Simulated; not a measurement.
# Ir2Ho2, PBE +U: a self-consistent calculation at fixed positions

Program: an electronic-structure code (development build), plane waves with its own PAW datasets. The cell is a known structure type with other elements put in, at an estimated volume. It was generated, and needn't be a real material.

## Input

Lengths are in Å, energies in eV and positions fractional. Keys for the starting density, mixing and convergence are left out.

```yaml
crystal:
  lattice:
    - [3.39387493, 0.0, 3.39387493]
    - [0.0, 3.39387493, 0.0]
    - [3.39387493, 0.0, -3.39387493]
  atoms:
    - { symbol: Ir, position: [0.0, 0.0, 0.0], spin: 0.7 }
    - { symbol: Ir, position: [0.5, 0.0, 0.5], spin: 0.7 }
    - { symbol: Ho, position: [0.0, 0.5, 0.5], spin: 2.8 }
    - { symbol: Ho, position: [0.5, 0.5, 0.0], spin: 2.8 }
  symmetry: { detect: false, time_reversal: true }
kpoints:
  mp_grid: { grid: [4, 5, 4], shift: [0.5, 0.5, 0.5] }
magnetization:
  spin_polarized: true
scf:
  occupations: { method: fermi_dirac }
hamiltonian:
  pseudopotentials: { kind: paw }
  xc: pbe
  hubbard:
    projectors: all-electron-ortho-atomic
    sites: [{ species: Ho, l: f, u_eff: 2.45 }]
basis:
  ecutwfc: 420
```

## Result

- Free energy: -46511.1612 eV per cell, -11627.7903 eV per atom (its zero depends on the PAW datasets)
- Energy extrapolated to zero smearing: -46511.0934 eV per cell
- Valence electrons: 76
- k-points at the start of the run: 40
- Spin: collinear
- Total spin moment of the cell: about 7.8 μB

Electrons near each atom are the smooth valence density's integral over a sphere (radii in Å: Ir 1.40, Ho 1.40). The spheres may overlap, only waves up to 11 Å⁻¹ are summed, and the values aren't ionic charges. The spin moments are the program's own, from other spheres that don't overlap.

| Atom | Electrons | Spin moment, μB |
|---|---|---|
| Ir 1 | 15.92 | -0.06 |
| Ir 2 | 15.92 | -0.15 |
| Ho 3 | 19.02 | 3.96 |
| Ho 4 | 19.02 | 3.96 |

Long-wave Fourier components of the smooth valence density, as its integral over the cell times exp(-iG·r), in electrons:

| h k l | d, Å | Re | Im |
|---|---|---|---|
| 1 0 1 | 3.394 | -6.79 | 0.00 |
| 1 0 -1 | 3.394 | -6.79 | 0.00 |
| 0 1 0 | 3.394 | -6.81 | 0.00 |
| 0 0 2 | 2.400 | 37.6 | 0.00 |
| 1 1 1 | 2.400 | 37.6 | 0.00 |
| 1 1 -1 | 2.400 | 37.6 | 0.00 |
| 1 -1 1 | 2.400 | 37.6 | 0.00 |
| 1 -1 -1 | 2.400 | 37.6 | 0.00 |
| 2 0 0 | 2.400 | 37.6 | 0.00 |
| 0 1 2 | 1.960 | -7.26 | 0.00 |
| 0 1 -2 | 1.960 | -7.26 | 0.00 |
| 2 1 0 | 1.960 | -7.26 | 0.00 |
| 2 -1 0 | 1.960 | -7.26 | 0.00 |
| 2 0 2 | 1.697 | 22.6 | 0.00 |

This state isn't known to be the ground state. An open f shell has many self-consistent states, and a run often ends in a higher one.
